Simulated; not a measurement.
# AsV, PBE: a self-consistent calculation at fixed positions

Program: an electronic-structure code (development build), plane waves with its own PAW datasets. The cell is a known structure type with other elements put in, then strained and with its atoms displaced. It was generated, and needn't be a real material.

## Input

Lengths are in Å, energies in eV and positions fractional. Keys for the starting density, mixing and convergence are left out.

```yaml
crystal:
  lattice:
    - [3.23394, -0.112537, 0.070018]
    - [-0.112537, 3.389789, 0.001156]
    - [0.070018, 0.001156, 3.253375]
  atoms:
    - { symbol: As, position: [0.99384, 0.995492, 0.9907] }
    - { symbol: V, position: [0.505557, 0.509134, 0.520041] }
kpoints:
  mp_grid: { grid: [6, 5, 6], shift: [0.5, 0.0, 0.5] }
magnetization:
  spin_polarized: false
scf:
  occupations: { method: fermi_dirac, width: 0.0192 }
  lower_state_search: "off"
hamiltonian:
  pseudopotentials: { kind: paw }
  xc: pbe
basis:
  ecutwfc: 420
```

## Result

- Free energy: -7768.4302 eV per cell, -3884.2151 eV per atom (its zero depends on the PAW datasets)
- Energy extrapolated to zero smearing: -7768.4294 eV per cell
- Valence electrons: 28
- k-points at the start of the run: 90
- Spin: not polarised

Electrons near each atom are the smooth valence density's integral over a sphere (radii in Å: As 1.40, V 1.40). The spheres may overlap, only waves up to 11 Å⁻¹ are summed, and the values aren't ionic charges.

| Atom | Electrons |
|---|---|
| As 1 | 14.03 |
| V 2 | 11.85 |

Long-wave Fourier components of the smooth valence density, as its integral over the cell times exp(-iG·r), in electrons:

| h k l | d, Å | Re | Im |
|---|---|---|---|
| 0 1 0 | 3.384 | 1.81 | 0.84 |
| 0 0 1 | 3.251 | 1.85 | 1.74 |
| 1 0 0 | 3.226 | 1.80 | 0.72 |
| 1 -1 0 | 2.418 | 15.5 | 0.25 |
| 0 1 1 | 2.348 | 14.9 | -0.52 |
| 1 0 1 | 2.341 | 14.9 | -0.28 |
| 0 1 -1 | 2.341 | 15.0 | 0.21 |
| 1 1 0 | 2.260 | 14.4 | -0.06 |
| 1 0 -1 | 2.242 | 14.3 | 0.43 |
| 1 -1 1 | 1.969 | 1.43 | 1.06 |
| 1 -1 -1 | 1.913 | 1.45 | -1.12 |
| 1 1 1 | 1.884 | 1.47 | 1.96 |
| 1 1 -1 | 1.828 | 1.37 | -0.11 |
| 0 2 0 | 1.692 | 10.5 | -0.20 |

This state isn't known to be the ground state.
